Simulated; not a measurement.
# Se4I4Ge4, r2SCAN: a self-consistent calculation at fixed positions

Program: an electronic-structure code (development build), plane waves with its own PAW datasets. The cell is a known structure type with other elements put in, at an estimated volume. It was generated, and needn't be a real material.

## Input

Lengths are in Å, energies in eV and positions fractional. Keys for the starting density, mixing and convergence are left out.

```yaml
crystal:
  lattice:
    - [8.807701, 0.0, 0.0]
    - [0.0, 4.174167, 0.0]
    - [-0.657404, 0.0, 9.718175]
  atoms:
    - { symbol: Se, position: [0.097, 0.0389, 0.1814] }
    - { symbol: Se, position: [0.403, 0.5389, 0.3186] }
    - { symbol: Se, position: [0.903, 0.9611, 0.8186] }
    - { symbol: Se, position: [0.597, 0.4611, 0.6814] }
    - { symbol: I, position: [0.2758, 0.4894, 0.9181] }
    - { symbol: I, position: [0.2242, 0.9894, 0.5819] }
    - { symbol: I, position: [0.7242, 0.5106, 0.0819] }
    - { symbol: I, position: [0.7758, 0.0106, 0.4181] }
    - { symbol: Ge, position: [0.3579, 0.1378, 0.1392] }
    - { symbol: Ge, position: [0.1421, 0.6378, 0.3608] }
    - { symbol: Ge, position: [0.6421, 0.8622, 0.8608] }
    - { symbol: Ge, position: [0.8579, 0.3622, 0.6392] }
kpoints:
  mp_grid: { grid: [2, 4, 2], shift: [0.5, 0.5, 0.0] }
magnetization:
  spin_polarized: false
scf:
  occupations: { method: gaussian, width: 0.1004 }
  lower_state_search: "off"
hamiltonian:
  pseudopotentials: { kind: paw }
  xc: r2scan
basis:
  ecutwfc: 500
```

## Result

- Free energy: -69236.4582 eV per cell, -5769.7048 eV per atom (its zero depends on the PAW datasets)
- Energy extrapolated to zero smearing: -69236.4217 eV per cell
- Valence electrons: 188
- k-points at the start of the run: 4
- Spin: not polarised

Electrons near each atom are the smooth valence density's integral over a sphere (radii in Å: Se 1.40, I 1.40, Ge 1.40). The spheres may overlap, only waves up to 11 Å⁻¹ are summed, and the values aren't ionic charges.

| Atom | Electrons |
|---|---|
| Se 1 | 15.00 |
| Se 2 | 15.00 |
| Se 3 | 15.00 |
| Se 4 | 15.00 |
| I 5 | 15.07 |
| I 6 | 15.07 |
| I 7 | 15.07 |
| I 8 | 15.07 |
| Ge 9 | 12.78 |
| Ge 10 | 12.78 |
| Ge 11 | 12.78 |
| Ge 12 | 12.78 |

Long-wave Fourier components of the smooth valence density, as its integral over the cell times exp(-iG·r), in electrons:

| h k l | d, Å | Re | Im |
|---|---|---|---|
| 1 0 -1 | 6.748 | 22.7 | 0.00 |
| 1 0 1 | 6.310 | -39.8 | 0.00 |
| 0 0 2 | 4.859 | -15.5 | 0.00 |
| 2 0 0 | 4.394 | -40.8 | 0.00 |
| 0 1 1 | 3.835 | -3.91 | 0.00 |
| 0 1 -1 | 3.835 | -3.91 | 0.00 |
| 1 1 0 | 3.770 | 29.4 | 0.00 |
| 1 -1 0 | 3.770 | 29.4 | 0.00 |
| 1 1 -1 | 3.550 | -27.6 | 0.00 |
| 1 -1 -1 | 3.550 | 27.6 | 0.00 |
| 1 1 1 | 3.481 | -14.7 | 0.00 |
| 1 -1 1 | 3.481 | 14.7 | 0.00 |
| 2 0 -2 | 3.374 | -24.4 | 0.00 |
| 0 1 2 | 3.166 | -35.1 | 0.00 |

This state isn't known to be the ground state.
